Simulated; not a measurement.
# Fe2S2, PBE: a self-consistent calculation at fixed positions

Program: an electronic-structure code (development build), plane waves with its own PAW datasets. The cell is a known structure type with other elements put in, at an estimated volume. It was generated, and needn't be a real material.

## Input

Lengths are in Å, energies in eV and positions fractional. Keys for the starting density, mixing and convergence are left out.

```yaml
crystal:
  lattice:
    - [2.78488344, 2.78488344, 0.0]
    - [-2.78488344, 2.78488344, 0.0]
    - [0.0, 0.0, 5.56976687]
  atoms:
    - { symbol: Fe, position: [0.0, 0.0, 0.0], spin: 4.0 }
    - { symbol: Fe, position: [0.5, 0.5, 0.5], spin: -4.0 }
    - { symbol: S, position: [0.5, 0.0, 0.25] }
    - { symbol: S, position: [0.0, 0.5, 0.75] }
kpoints:
  mp_grid: { grid: [5, 5, 3], shift: [0.5, 0.5, 0.5] }
magnetization:
  spin_polarized: true
scf:
  occupations: { method: fermi_dirac, width: 0.0261 }
hamiltonian:
  pseudopotentials: { kind: paw }
  xc: pbe
basis:
  ecutwfc: 420
```

## Result

- Free energy: -10765.7330 eV per cell, -2691.4333 eV per atom (its zero depends on the PAW datasets)
- Energy extrapolated to zero smearing: -10765.7262 eV per cell
- Valence electrons: 44
- k-points at the start of the run: 12
- Spin: collinear
- Total spin moment of the cell: about 0.0 μB

Electrons near each atom are the smooth valence density's integral over a sphere (radii in Å: Fe 1.40, S 1.32). The spheres may overlap, only waves up to 11 Å⁻¹ are summed, and the values aren't ionic charges. The spin moments are the program's own, from other spheres that don't overlap.

| Atom | Electrons | Spin moment, μB |
|---|---|---|
| Fe 1 | 15.24 | 3.06 |
| Fe 2 | 15.24 | -3.06 |
| S 3 | 5.39 | 0.00 |
| S 4 | 5.39 | 0.00 |

Long-wave Fourier components of the smooth valence density, as the integral over the cell of the density times exp(-iG·r), in electrons:

| h k l | d, Å | Re | Im |
|---|---|---|---|
| 0 1 1 | 3.216 | 23.5 | -5.91 |
| 0 1 -1 | 3.216 | 23.5 | 5.91 |
| 1 0 1 | 3.216 | 23.5 | 5.91 |
| 1 0 -1 | 3.216 | 23.5 | -5.91 |
| 1 1 0 | 2.785 | 17.3 | 0.00 |
| 1 -1 0 | 2.785 | 17.3 | 0.00 |
| 0 0 2 | 2.785 | 17.1 | 0.00 |
| 0 2 0 | 1.969 | 18.2 | 0.00 |
| 2 0 0 | 1.969 | 18.2 | 0.00 |
| 1 1 2 | 1.969 | 18.0 | 0.00 |
| 1 1 -2 | 1.969 | 18.0 | 0.00 |
| 1 -1 2 | 1.969 | 18.0 | 0.00 |
| 1 -1 -2 | 1.969 | 18.0 | 0.00 |
| 1 2 1 | 1.679 | 14.0 | 0.35 |

This state isn't known to be the ground state.
